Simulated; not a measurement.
# Br6Ag2, PBE: a self-consistent calculation at fixed positions

Program: an electronic-structure code (development build), plane waves with its own PAW datasets. The cell is a known structure type with other elements put in, then strained and with its atoms displaced. It was generated, and needn't be a real material.

## Input

Lengths are in Å, energies in eV and positions fractional. Keys for the starting density, mixing and convergence are left out.

```yaml
crystal:
  lattice:
    - [3.335966, 5.853414, -0.198072]
    - [-3.293696, 5.82901, -0.142365]
    - [-0.050271, -0.177371, 6.029523]
  atoms:
    - { symbol: Br, position: [0.313971, 0.69074, 0.252426] }
    - { symbol: Br, position: [0.313637, 0.003826, 0.763365] }
    - { symbol: Br, position: [0.999603, 0.307242, 0.24615] }
    - { symbol: Br, position: [0.68604, 0.314493, 0.754694] }
    - { symbol: Br, position: [0.685185, 0.005788, 0.245277] }
    - { symbol: Br, position: [0.000843, 0.686961, 0.75308] }
    - { symbol: Ag, position: [0.995453, 0.001598, 0.007586] }
    - { symbol: Ag, position: [0.005629, 0.000363, 0.505102] }
kpoints:
  mp_grid: { grid: [3, 3, 3], shift: [0.5, 0.0, 0.0] }
magnetization:
  spin_polarized: false
scf:
  occupations: { method: fermi_dirac }
  lower_state_search: "off"
hamiltonian:
  pseudopotentials: { kind: paw }
  xc: pbe
basis:
  ecutwfc: 420
```

## Result

- Free energy: -31879.8280 eV per cell, -3984.9785 eV per atom (its zero depends on the PAW datasets)
- Energy extrapolated to zero smearing: -31879.6539 eV per cell
- Valence electrons: 80
- k-points at the start of the run: 14
- Spin: not polarised

Electrons near each atom are the smooth valence density's integral over a sphere (radii in Å: Br 1.40, Ag 1.40). The spheres may overlap, only waves up to 11 Å⁻¹ are summed, and the values aren't ionic charges.

| Atom | Electrons |
|---|---|
| Br 1 | 6.02 |
| Br 2 | 6.00 |
| Br 3 | 6.04 |
| Br 4 | 6.01 |
| Br 5 | 6.01 |
| Br 6 | 6.00 |
| Ag 7 | 18.21 |
| Ag 8 | 18.14 |

Long-wave Fourier components of the smooth valence density, as its integral over the cell times exp(-iG·r), in electrons:

| h k l | d, Å | Re | Im |
|---|---|---|---|
| 0 0 1 | 6.021 | 0.94 | -0.27 |
| 1 1 0 | 5.834 | 36.1 | -0.45 |
| 1 0 0 | 5.780 | 35.7 | -0.14 |
| 0 1 0 | 5.747 | 36.0 | -0.53 |
| 1 1 -1 | 4.318 | -0.05 | 1.21 |
| 1 0 -1 | 4.263 | -0.09 | 1.12 |
| 0 1 -1 | 4.188 | 0.42 | 0.20 |
| 0 1 1 | 4.128 | 0.23 | -0.86 |
| 1 0 1 | 4.082 | 0.04 | 0.71 |
| 1 1 1 | 4.072 | -0.37 | 0.03 |
| 2 1 0 | 3.364 | 17.1 | -0.24 |
| 1 2 0 | 3.345 | 17.0 | -0.39 |
| 1 -1 0 | 3.314 | 17.0 | -0.04 |
| 2 1 -1 | 3.013 | 14.1 | 1.82 |

This state isn't known to be the ground state.
